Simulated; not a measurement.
# Lu2Sb2Sn8, r2SCAN: a self-consistent calculation at fixed positions

Program: an electronic-structure code (development build), plane waves with its own PAW datasets. The cell is a known structure type with other elements put in, at an estimated volume. It was generated, and needn't be a real material.

## Input

Lengths are in Å, energies in eV and positions fractional. Keys for the starting density, mixing and convergence are left out.

```yaml
crystal:
  lattice:
    - [0.0, 7.021485, 0.0]
    - [7.021485, 0.0, 0.0]
    - [3.510742, 3.510742, -6.056514]
  atoms:
    - { symbol: Lu, position: [0.0, 0.0, 0.0] }
    - { symbol: Lu, position: [0.5, 0.5, 0.0] }
    - { symbol: Sb, position: [0.25, 0.25, 0.5] }
    - { symbol: Sb, position: [0.75, 0.75, 0.5] }
    - { symbol: Sn, position: [0.70492, 0.52566, 0.26942] }
    - { symbol: Sn, position: [0.52566, 0.02566, 0.26942] }
    - { symbol: Sn, position: [0.02566, 0.20492, 0.26942] }
    - { symbol: Sn, position: [0.20492, 0.70492, 0.26942] }
    - { symbol: Sn, position: [0.79508, 0.29508, 0.73058] }
    - { symbol: Sn, position: [0.97434, 0.79508, 0.73058] }
    - { symbol: Sn, position: [0.47434, 0.97434, 0.73058] }
    - { symbol: Sn, position: [0.29508, 0.47434, 0.73058] }
kpoints:
  mp_grid: { grid: [3, 3, 3], shift: [0.0, 0.0, 0.5] }
magnetization:
  spin_polarized: false
scf:
  occupations: { method: fermi_dirac }
  lower_state_search: "off"
hamiltonian:
  pseudopotentials: { kind: paw }
  xc: r2scan
basis:
  ecutwfc: 500
```

## Result

- Free energy: -90792.7113 eV per cell, -7566.0593 eV per atom (its zero depends on the PAW datasets)
- Energy extrapolated to zero smearing: -90792.5725 eV per cell
- Valence electrons: 192
- k-points at the start of the run: 6
- Spin: not polarised

Electrons near each atom are the smooth valence density's integral over a sphere (radii in Å: Lu 1.40, Sb 1.40, Sn 1.40). The spheres may overlap, only waves up to 11 Å⁻¹ are summed, and the values aren't ionic charges.

| Atom | Electrons |
|---|---|
| Lu 1 | 22.99 |
| Lu 2 | 22.99 |
| Sb 3 | 13.26 |
| Sb 4 | 13.26 |
| Sn 5 | 12.27 |
| Sn 6 | 12.27 |
| Sn 7 | 12.27 |
| Sn 8 | 12.27 |
| Sn 9 | 12.27 |
| Sn 10 | 12.27 |
| Sn 11 | 12.27 |
| Sn 12 | 12.27 |

Long-wave Fourier components of the smooth valence density, as its integral over the cell times exp(-iG·r), in electrons:

| h k l | d, Å | Re | Im |
|---|---|---|---|
| 0 0 1 | 6.056 | 7.41 | 0.00 |
| 1 -1 0 | 4.965 | 41.1 | 0.00 |
| 1 1 1 | 4.965 | 41.1 | 0.00 |
| 1 1 2 | 3.840 | 20.5 | 0.00 |
| 1 -1 1 | 3.840 | 20.5 | 0.00 |
| 1 -1 -1 | 3.840 | 20.5 | 0.00 |
| 1 1 0 | 3.840 | 20.5 | 0.00 |
| 0 2 1 | 3.511 | 25.6 | 0.00 |
| 2 0 1 | 3.511 | 25.6 | 0.00 |
| 1 2 1 | 3.040 | 33.3 | 0.00 |
| 1 2 2 | 3.040 | 33.3 | 0.00 |
| 1 -2 0 | 3.040 | -33.3 | 0.00 |
| 1 -2 -1 | 3.040 | -33.3 | 0.00 |
| 2 1 1 | 3.040 | -33.3 | 0.00 |

This state isn't known to be the ground state.
